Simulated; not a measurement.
# Eu2Os3B5, a composed functional: a self-consistent calculation at fixed positions

Program: an electronic-structure code (development build), plane waves with its own PAW datasets. The cell is strained, with displaced atoms. It was generated, and needn't be a real material.

## Input

Lengths are in Å, energies in eV and positions fractional. Keys for the starting density, mixing and convergence are left out.

```yaml
crystal:
  lattice:
    - [-0.015284, 3.977727, 0.082696]
    - [0.476148, -1.883386, 5.535811]
    - [6.444254, -2.013755, -0.240414]
  atoms:
    - { symbol: Eu, position: [0.067389, 0.447806, 0.235097] }
    - { symbol: Eu, position: [0.381049, 0.56419, 0.768906] }
    - { symbol: Os, position: [0.869844, 0.858068, 0.397165] }
    - { symbol: Os, position: [0.589368, 0.136767, 0.584932] }
    - { symbol: B, position: [0.473374, 0.066107, 0.880694] }
    - { symbol: B, position: [0.515532, 0.933802, 0.122549] }
    - { symbol: Os, position: [0.000575, 0.00049, 0.004357] }
    - { symbol: B, position: [0.7352, 0.502049, 0.509785] }
    - { symbol: B, position: [0.366708, 0.987122, 0.311649] }
    - { symbol: B, position: [0.067264, 0.021585, 0.688715] }
kpoints:
  mp_grid: { grid: [5, 3, 3], shift: [0.5, 0.5, 0.0] }
magnetization:
  spin_polarized: false
scf:
  occupations: { method: fermi_dirac }
  lower_state_search: standard
hamiltonian:
  pseudopotentials: { kind: paw }
  xc: { exchange: r2scan, correlation: pbesol }
basis:
  ecutwfc: 500
```

## Result

- Free energy: -52590.1138 eV per cell, -5259.0114 eV per atom (its zero depends on the PAW datasets)
- Energy extrapolated to zero smearing: -52590.0042 eV per cell
- Valence electrons: 97
- k-points at the start of the run: 23
- Spin: not polarised

Electrons near each atom are the smooth valence density's integral over a sphere (radii in Å: Eu 1.40, Os 1.40, B 1.15). The spheres may overlap, only waves up to 11 Å⁻¹ are summed, and the values aren't ionic charges.

| Atom | Electrons |
|---|---|
| Eu 1 | 14.74 |
| Eu 2 | 14.75 |
| Os 3 | 15.37 |
| Os 4 | 15.39 |
| B 5 | 3.46 |
| B 6 | 3.62 |
| Os 7 | 15.36 |
| B 8 | 3.07 |
| B 9 | 3.60 |
| B 10 | 3.34 |

Long-wave Fourier components of the smooth valence density, as its integral over the cell times exp(-iG·r), in electrons:

| h k l | d, Å | Re | Im |
|---|---|---|---|
| 0 0 1 | 6.430 | -7.05 | -1.63 |
| 0 1 0 | 5.586 | 11.5 | 1.13 |
| 0 1 1 | 4.332 | 3.35 | -0.15 |
| 0 1 -1 | 4.110 | -2.67 | 1.22 |
| 1 0 0 | 3.646 | 7.83 | 1.03 |
| 1 0 -1 | 3.630 | 5.84 | 11.2 |
| 1 -1 -1 | 3.581 | 8.99 | 4.12 |
| 1 -1 0 | 3.530 | 5.15 | 9.99 |
| 0 0 2 | 3.215 | -3.30 | 0.63 |
| 0 1 2 | 2.853 | 13.9 | -2.31 |
| 1 0 1 | 2.852 | 12.0 | -31.5 |
| 1 -1 -2 | 2.839 | 10.6 | -31.7 |
| 1 0 -2 | 2.829 | 5.08 | 8.99 |
| 0 2 0 | 2.793 | 23.7 | -1.31 |

This state isn't known to be the ground state.
